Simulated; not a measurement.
# Se4Eu2, PBE: a self-consistent calculation at fixed positions

Program: an electronic-structure code (development build), plane waves with its own PAW datasets. The cell is a known structure type with other elements put in, then strained and with its atoms displaced. It was generated, and needn't be a real material.

## Input

Lengths are in Å, energies in eV and positions fractional. Keys for the starting density, mixing and convergence are left out.

```yaml
crystal:
  lattice:
    - [4.072136, -0.008942, 0.053618]
    - [-0.008942, 4.122924, -0.009606]
    - [0.109553, -0.019627, 8.40117]
  atoms:
    - { symbol: Se, position: [0.996811, 0.014169, 0.996045] }
    - { symbol: Se, position: [0.517125, 0.499688, 0.000153] }
    - { symbol: Se, position: [0.51726, 0.036156, 0.638128] }
    - { symbol: Se, position: [0.027581, 0.509709, 0.35706] }
    - { symbol: Eu, position: [0.525496, 0.998954, 0.270141] }
    - { symbol: Eu, position: [0.004463, 0.500268, 0.727344] }
kpoints:
  mp_grid: { grid: [5, 5, 2], shift: [0.0, 0.0, 0.0] }
magnetization:
  spin_polarized: false
scf:
  occupations: { method: fermi_dirac }
  lower_state_search: "off"
hamiltonian:
  pseudopotentials: { kind: paw }
  xc: pbe
basis:
  ecutwfc: 420
```

## Result

- Free energy: -39405.1408 eV per cell, -6567.5235 eV per atom (its zero depends on the PAW datasets)
- Energy extrapolated to zero smearing: -39404.3338 eV per cell
- Valence electrons: 98
- k-points at the start of the run: 26
- Spin: not polarised

Electrons near each atom are the smooth valence density's integral over a sphere (radii in Å: Se 1.40, Eu 1.40). The spheres may overlap, only waves up to 11 Å⁻¹ are summed, and the values aren't ionic charges.

| Atom | Electrons |
|---|---|
| Se 1 | 14.94 |
| Se 2 | 14.94 |
| Se 3 | 15.09 |
| Se 4 | 15.08 |
| Eu 5 | 14.74 |
| Eu 6 | 14.74 |

Long-wave Fourier components of the smooth valence density, as its integral over the cell times exp(-iG·r), in electrons:

| h k l | d, Å | Re | Im |
|---|---|---|---|
| 0 0 1 | 8.399 | 6.79 | 0.04 |
| 0 0 2 | 4.199 | -2.87 | 0.09 |
| 0 1 0 | 4.123 | -0.36 | -3.19 |
| 1 0 0 | 4.071 | 0.10 | 2.39 |
| 0 1 -1 | 3.708 | -2.78 | 3.53 |
| 1 0 1 | 3.702 | -0.36 | 5.56 |
| 0 1 1 | 3.694 | 2.83 | -3.07 |
| 1 0 -1 | 3.626 | 0.82 | -1.77 |
| 1 0 2 | 2.962 | 1.93 | 17.0 |
| 0 1 -2 | 2.949 | 3.58 | 14.6 |
| 0 1 2 | 2.935 | -2.47 | -16.1 |
| 1 -1 0 | 2.903 | -18.5 | 1.72 |
| 1 1 0 | 2.891 | -17.7 | 5.82 |
| 1 0 -2 | 2.885 | -3.08 | -16.0 |

This state isn't known to be the ground state.
